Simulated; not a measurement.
# YRu2Ge2, RPBE with spin-orbit coupling: a self-consistent calculation at fixed positions

Program: an electronic-structure code (development build), plane waves with its own PAW datasets. The cell matches entry 1538035 of the Crystallography Open Database, at 1.028 times its volume per atom.

## Input

Lengths are in Å, energies in eV and positions fractional. Keys for the starting density, mixing and convergence are left out.

```yaml
crystal:
  lattice:
    - [-2.13196165, 2.13196165, 4.96381224]
    - [2.13196165, -2.13196165, 4.96381224]
    - [2.13196165, 2.13196165, -4.96381224]
  atoms:
    - { symbol: "Y", position: [0.0, 0.0, 0.0] }
    - { symbol: Ru, position: [0.75, 0.25, 0.5], spin: 2, spin_axis: [0.36709, 0.36709, -0.85469] }
    - { symbol: Ru, position: [0.25, 0.75, 0.5], spin: 2, spin_axis: [0.36709, 0.36709, -0.85469] }
    - { symbol: Ge, position: [0.371, 0.371, 0.0] }
    - { symbol: Ge, position: [0.629, 0.629, 0.0] }
kpoints:
  mp_grid: { grid: [5, 5, 6], shift: [0.0, 0.0, 0.0] }
magnetization:
  noncollinear: true
  spin_orbit: true
scf:
  occupations: { method: fermi_dirac, width: 0.094 }
hamiltonian:
  pseudopotentials: { kind: paw_fr }
  xc: rpbe
basis:
  ecutwfc: 420
```

## Result

- Free energy: -24236.0415 eV per cell, -4847.2083 eV per atom (its zero depends on the PAW datasets)
- Energy extrapolated to zero smearing: -24236.0042 eV per cell
- Valence electrons: 71
- k-points at the start of the run: 48
- Spin: spinor wavefunctions, with every site's spin moment under 0.01 μB

Electrons near each atom are the smooth valence density's integral over a sphere (radii in Å: Y 1.40, Ru 1.40, Ge 1.40). The spheres may overlap, only waves up to 11 Å⁻¹ are summed, and the values aren't ionic charges.

| Atom | Electrons |
|---|---|
| Y 1 | 8.73 |
| Ru 2 | 15.36 |
| Ru 3 | 15.36 |
| Ge 4 | 13.48 |
| Ge 5 | 13.48 |

Long-wave Fourier components of the smooth valence density, as its integral over the cell times exp(-iG·r), in electrons:

| h k l | d, Å | Re | Im |
|---|---|---|---|
| 1 1 -1 | 4.964 | -19.7 | 0.00 |
| 0 1 0 | 3.918 | -8.42 | 0.00 |
| 0 1 -1 | 3.918 | -8.42 | 0.00 |
| 1 0 0 | 3.918 | -8.42 | 0.00 |
| 1 0 -1 | 3.918 | -8.42 | 0.00 |
| 0 0 1 | 3.015 | 5.16 | 0.00 |
| 1 -1 0 | 3.015 | 5.16 | 0.00 |
| 1 2 -2 | 2.614 | 17.8 | 0.00 |
| 1 2 -1 | 2.614 | 17.8 | 0.00 |
| 2 1 -1 | 2.614 | 17.8 | 0.00 |
| 2 1 -2 | 2.614 | 17.8 | 0.00 |
| 0 2 -1 | 2.577 | 19.9 | 0.00 |
| 1 1 0 | 2.577 | 19.9 | 0.00 |
| 1 1 -2 | 2.577 | 19.9 | 0.00 |

This state isn't known to be the ground state.
